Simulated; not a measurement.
# La4Pd2O8, r2SCAN: a self-consistent calculation at fixed positions

Program: an electronic-structure code (development build), plane waves with its own PAW datasets. The cell is strained, with displaced atoms. It was generated, and needn't be a real material.

## Input

Lengths are in Å, energies in eV and positions fractional. Keys for the starting density, mixing and convergence are left out.

```yaml
crystal:
  lattice:
    - [0.037855, 8.045706, -0.026159]
    - [3.973865, 0.018927, -0.026494]
    - [2.037623, 2.041243, -6.306157]
  atoms:
    - { symbol: La, position: [0.167253, 0.379041, 0.306898] }
    - { symbol: La, position: [0.668164, 0.349794, 0.316688] }
    - { symbol: La, position: [0.307463, 0.658534, 0.726839] }
    - { symbol: La, position: [0.821535, 0.631323, 0.700381] }
    - { symbol: Pd, position: [0.993382, 0.024008, 0.007448] }
    - { symbol: Pd, position: [0.513813, 0.985081, 0.007829] }
    - { symbol: O, position: [0.2455, 0.025237, 0.999288] }
    - { symbol: O, position: [0.744998, 0.011067, 0.012166] }
    - { symbol: O, position: [0.006479, 0.505529, 0.997946] }
    - { symbol: O, position: [0.492676, 0.485396, 0.000862] }
    - { symbol: O, position: [0.370409, 0.255828, 0.485028] }
    - { symbol: O, position: [0.876869, 0.271698, 0.488065] }
    - { symbol: O, position: [0.127006, 0.766334, 0.499189] }
    - { symbol: O, position: [0.633397, 0.724587, 0.504198] }
kpoints:
  mp_grid: { grid: [3, 5, 3], shift: [0.5, 0.0, 0.5] }
magnetization:
  spin_polarized: false
scf:
  occupations: { method: gaussian, width: 0.0393 }
  lower_state_search: "off"
hamiltonian:
  pseudopotentials: { kind: paw }
  xc: r2scan
basis:
  ecutwfc: 500
```

## Result

- Free energy: -43596.4362 eV per cell, -3114.0312 eV per atom (its zero depends on the PAW datasets)
- Energy extrapolated to zero smearing: -43596.4325 eV per cell
- Valence electrons: 128
- k-points at the start of the run: 23
- Spin: not polarised

Electrons near each atom are the smooth valence density's integral over a sphere (radii in Å: La 1.40, Pd 1.40, O 0.95). The spheres may overlap, only waves up to 11 Å⁻¹ are summed, and the values aren't ionic charges.

| Atom | Electrons |
|---|---|
| La 1 | 8.38 |
| La 2 | 8.38 |
| La 3 | 8.21 |
| La 4 | 8.31 |
| Pd 5 | 17.77 |
| Pd 6 | 17.74 |
| O 7 | 5.70 |
| O 8 | 5.78 |
| O 9 | 5.76 |
| O 10 | 5.72 |
| O 11 | 5.74 |
| O 12 | 5.79 |
| O 13 | 5.76 |
| O 14 | 5.78 |

Long-wave Fourier components of the smooth valence density, as the integral over the cell of the density times exp(-iG·r), in electrons:

| h k l | d, Å | Re | Im |
|---|---|---|---|
| 1 0 0 | 7.648 | 1.15 | 1.29 |
| 0 0 1 | 6.286 | 21.6 | -2.06 |
| 1 0 1 | 5.823 | -0.03 | 0.46 |
| 1 0 -1 | 4.252 | -1.24 | -0.28 |
| 2 0 1 | 3.838 | 15.3 | -3.02 |
| 2 0 0 | 3.824 | 12.2 | -3.35 |
| 0 1 1 | 3.803 | 14.6 | -2.37 |
| 0 1 0 | 3.775 | 11.1 | -1.85 |
| 1 1 1 | 3.548 | 1.32 | 1.01 |
| 1 -1 0 | 3.510 | -0.86 | 2.94 |
| 1 0 2 | 3.288 | 2.19 | 1.62 |
| 1 -1 -1 | 3.279 | -1.37 | 6.98 |
| 1 1 0 | 3.272 | -0.05 | -1.13 |
| 0 0 2 | 3.143 | 46.9 | 0.90 |

This state isn't known to be the ground state.
